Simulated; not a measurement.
# Ir4Sb4S4, a composed functional: a self-consistent calculation at fixed positions

Program: an electronic-structure code (development build), plane waves with its own PAW datasets. The cell is strained, with displaced atoms. It was generated, and needn't be a real material.

## Input

Lengths are in Å, energies in eV and positions fractional. Keys for the starting density, mixing and convergence are left out.

```yaml
crystal:
  lattice:
    - [6.054145, -0.011405, -0.010116]
    - [-0.011405, 6.035488, 0.00506]
    - [-0.010116, 0.00506, 6.065436]
  atoms:
    - { symbol: Ir, position: [0.000586, 0.259432, 0.999832] }
    - { symbol: Ir, position: [0.005737, 0.736914, 0.509985] }
    - { symbol: Ir, position: [0.506822, 0.258737, 0.506287] }
    - { symbol: Ir, position: [0.49303, 0.732796, 0.009332] }
    - { symbol: Sb, position: [0.382763, 0.635817, 0.377718] }
    - { symbol: Sb, position: [0.624144, 0.37935, 0.879732] }
    - { symbol: Sb, position: [0.122393, 0.631426, 0.880548] }
    - { symbol: Sb, position: [0.882308, 0.368214, 0.385637] }
    - { symbol: S, position: [0.622548, 0.867006, 0.620405] }
    - { symbol: S, position: [0.37611, 0.131817, 0.118698] }
    - { symbol: S, position: [0.87659, 0.866974, 0.114949] }
    - { symbol: S, position: [0.128002, 0.126535, 0.620975] }
kpoints:
  mp_grid: { grid: [3, 3, 3], shift: [0.0, 0.5, 0.5] }
magnetization:
  spin_polarized: false
scf:
  occupations: { method: cold, width: 0.1633 }
  lower_state_search: "off"
hamiltonian:
  pseudopotentials: { kind: paw }
  xc: { exchange: r2scan, correlation: pbe }
basis:
  ecutwfc: 500
```

## Result

- Free energy: -77411.4130 eV per cell, -6450.9511 eV per atom (its zero depends on the PAW datasets)
- Energy extrapolated to zero smearing: -77411.4130 eV per cell
- Valence electrons: 152
- k-points at the start of the run: 14
- Spin: not polarised

Electrons near each atom are the smooth valence density's integral over a sphere (radii in Å: Ir 1.40, Sb 1.40, S 1.32). The spheres may overlap, only waves up to 11 Å⁻¹ are summed, and the values aren't ionic charges.

| Atom | Electrons |
|---|---|
| Ir 1 | 16.25 |
| Ir 2 | 16.30 |
| Ir 3 | 16.26 |
| Ir 4 | 16.39 |
| Sb 5 | 13.49 |
| Sb 6 | 13.48 |
| Sb 7 | 13.53 |
| Sb 8 | 13.44 |
| S 9 | 5.42 |
| S 10 | 5.40 |
| S 11 | 5.41 |
| S 12 | 5.43 |

Long-wave Fourier components of the smooth valence density, as its integral over the cell times exp(-iG·r), in electrons:

| h k l | d, Å | Re | Im |
|---|---|---|---|
| 0 0 1 | 6.065 | 0.02 | 1.01 |
| 1 0 0 | 6.054 | -0.01 | -0.60 |
| 0 1 0 | 6.035 | -26.4 | 0.86 |
| 1 0 -1 | 4.292 | 0.36 | -2.25 |
| 1 -1 0 | 4.282 | -15.3 | 0.13 |
| 0 1 1 | 4.282 | -0.37 | -0.02 |
| 1 0 1 | 4.278 | -0.36 | 0.56 |
| 0 1 -1 | 4.275 | -1.30 | 0.99 |
| 1 1 0 | 4.266 | 16.2 | -1.47 |
| 1 -1 -1 | 3.504 | -10.0 | 25.2 |
| 1 -1 1 | 3.493 | 13.9 | 25.2 |
| 1 1 -1 | 3.491 | 11.9 | -25.0 |
| 1 1 1 | 3.488 | -10.5 | -24.8 |
| 0 0 2 | 3.033 | 43.8 | 21.6 |

This state isn't known to be the ground state.
